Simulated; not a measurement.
# C2H6, a composed functional: a self-consistent calculation at fixed positions

Program: an electronic-structure code (development build), plane waves with its own PAW datasets. The system is an isolated atom, molecule or cluster in a periodic box.

## Input

Lengths are in Å, energies in eV and positions fractional. Keys for the starting density, mixing and convergence are left out.

```yaml
crystal:
  lattice:
    - [10.695762, 0.0, 0.0]
    - [0.0, 10.665527, 0.0]
    - [0.0, 0.0, 10.656999]
  atoms:
    - { symbol: C, position: [0.445171044, 0.543833089, 0.546962464] }
    - { symbol: C, position: [0.542590272, 0.466934844, 0.472253506] }
    - { symbol: H, position: [0.422997814, 0.494315579, 0.630768896] }
    - { symbol: H, position: [0.367892962, 0.567785302, 0.491027382] }
    - { symbol: H, position: [0.488723348, 0.631064111, 0.572527861] }
    - { symbol: H, position: [0.522780131, 0.368935889, 0.499212739] }
    - { symbol: H, position: [0.523298886, 0.480733088, 0.369231104] }
    - { symbol: H, position: [0.632107038, 0.497752983, 0.493421095] }
kpoints:
  mp_grid: { grid: [1, 1, 1], shift: [0.0, 0.0, 0.0] }
magnetization:
  spin_polarized: false
scf:
  occupations: { method: fermi_dirac }
  lower_state_search: "off"
hamiltonian:
  pseudopotentials: { kind: paw }
  xc: { exchange: rpbe, correlation: lyp }
basis:
  ecutwfc: 420
```

## Result

- Free energy: -601.9160 eV per cell, -75.2395 eV per atom (its zero depends on the PAW datasets)
- Energy extrapolated to zero smearing: -601.9160 eV per cell
- Valence electrons: 14
- k-points at the start of the run: 1
- Spin: not polarised

Electrons near each atom are the smooth valence density's integral over a sphere (radii in Å: C 1.06, H 0.66). The spheres may overlap, only waves up to 11 Å⁻¹ are summed, and the values aren't ionic charges.

| Atom | Electrons |
|---|---|
| C 1 | 4.69 |
| C 2 | 4.60 |
| H 3 | 0.92 |
| H 4 | 0.94 |
| H 5 | 0.91 |
| H 6 | 0.87 |
| H 7 | 0.84 |
| H 8 | 0.95 |

Long-wave Fourier components of the smooth valence density, as its integral over the cell times exp(-iG·r), in electrons:

| h k l | d, Å | Re | Im |
|---|---|---|---|
| 1 0 0 | 10.696 | -12.3 | -0.52 |
| 0 1 0 | 10.665 | -12.5 | 0.48 |
| 0 0 1 | 10.657 | -12.5 | 0.77 |
| 1 1 0 | 7.552 | 12.0 | 0.11 |
| 1 -1 0 | 7.552 | 9.99 | 0.76 |
| 1 0 1 | 7.549 | 12.0 | -0.29 |
| 1 0 -1 | 7.549 | 10.0 | 1.02 |
| 0 1 1 | 7.539 | 10.4 | -1.00 |
| 0 1 -1 | 7.539 | 12.0 | 0.20 |
| 1 1 1 | 6.162 | -10.9 | 0.52 |
| 1 1 -1 | 6.162 | -10.6 | -0.58 |
| 1 -1 1 | 6.162 | -10.5 | -0.11 |
| 1 -1 -1 | 6.162 | -7.18 | -1.00 |
| 2 0 0 | 5.348 | 8.38 | 0.76 |

This state isn't known to be the ground state.
